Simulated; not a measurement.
# SbNaF6, a composed functional: a self-consistent calculation at fixed positions

Program: an electronic-structure code (development build), plane waves with its own PAW datasets. The cell is a known structure type with other elements put in, at an estimated volume, with no exact symmetry. It was generated, and needn't be a real material.

## Input

Lengths are in Å, energies in eV and positions fractional. Keys for the starting density, mixing and convergence are left out.

```yaml
crystal:
  lattice:
    - [0.07474849, 4.32243477, 4.31830323]
    - [4.35136063, 0.03711075, 4.35594096]
    - [4.33026632, 4.33897819, 0.05820506]
  atoms:
    - { symbol: Sb, position: [0.009301, 0.997912, 0.990974] }
    - { symbol: Na, position: [0.507086, 0.497648, 0.498172] }
    - { symbol: F, position: [0.803702, 0.213963, 0.219496] }
    - { symbol: F, position: [0.219215, 0.787106, 0.233568] }
    - { symbol: F, position: [0.215436, 0.783808, 0.773333] }
    - { symbol: F, position: [0.768023, 0.216761, 0.797783] }
    - { symbol: F, position: [0.20909, 0.230762, 0.791443] }
    - { symbol: F, position: [0.753625, 0.784046, 0.240097] }
kpoints:
  mp_grid: { grid: [4, 4, 4], shift: [0.5, 0.0, 0.0] }
magnetization:
  spin_polarized: false
scf:
  occupations: { method: fermi_dirac, width: 0.0333 }
  lower_state_search: "off"
hamiltonian:
  pseudopotentials: { kind: paw }
  xc: { exchange: { rpbe: 0.1, b88: 0.9 }, correlation: pbe }
basis:
  ecutwfc: 420
```

## Result

- Free energy: -12854.9093 eV per cell, -1606.8637 eV per atom (its zero depends on the PAW datasets)
- Energy extrapolated to zero smearing: -12854.9093 eV per cell
- Valence electrons: 66
- k-points at the start of the run: 32
- Spin: not polarised

Electrons near each atom are the smooth valence density's integral over a sphere (radii in Å: Sb 1.40, Na 1.40, F 0.96). The spheres may overlap, only waves up to 11 Å⁻¹ are summed, and the values aren't ionic charges.

| Atom | Electrons |
|---|---|
| Sb 1 | 14.16 |
| Na 2 | 8.21 |
| F 3 | 6.74 |
| F 4 | 6.72 |
| F 5 | 6.75 |
| F 6 | 6.76 |
| F 7 | 6.76 |
| F 8 | 6.70 |

Long-wave Fourier components of the smooth valence density, as its integral over the cell times exp(-iG·r), in electrons:

| h k l | d, Å | Re | Im |
|---|---|---|---|
| 1 1 1 | 5.040 | 8.89 | 0.01 |
| 0 1 0 | 4.982 | 11.6 | -0.08 |
| 0 0 1 | 4.950 | 10.6 | 0.03 |
| 1 0 0 | 4.924 | 11.1 | -0.17 |
| 1 0 1 | 4.312 | 31.4 | 0.18 |
| 1 1 0 | 4.307 | 31.2 | -1.87 |
| 0 1 1 | 4.302 | 31.4 | -2.65 |
| 1 2 1 | 3.078 | 5.45 | 0.32 |
| 1 1 2 | 3.065 | 5.44 | 1.00 |
| 2 1 1 | 3.054 | 5.06 | -2.44 |
| 0 1 -1 | 3.040 | 5.94 | -1.96 |
| 1 -1 0 | 3.027 | 6.31 | 0.89 |
| 1 0 -1 | 3.011 | 5.99 | -1.30 |
| 1 2 2 | 2.621 | -0.73 | 0.11 |

This state isn't known to be the ground state.
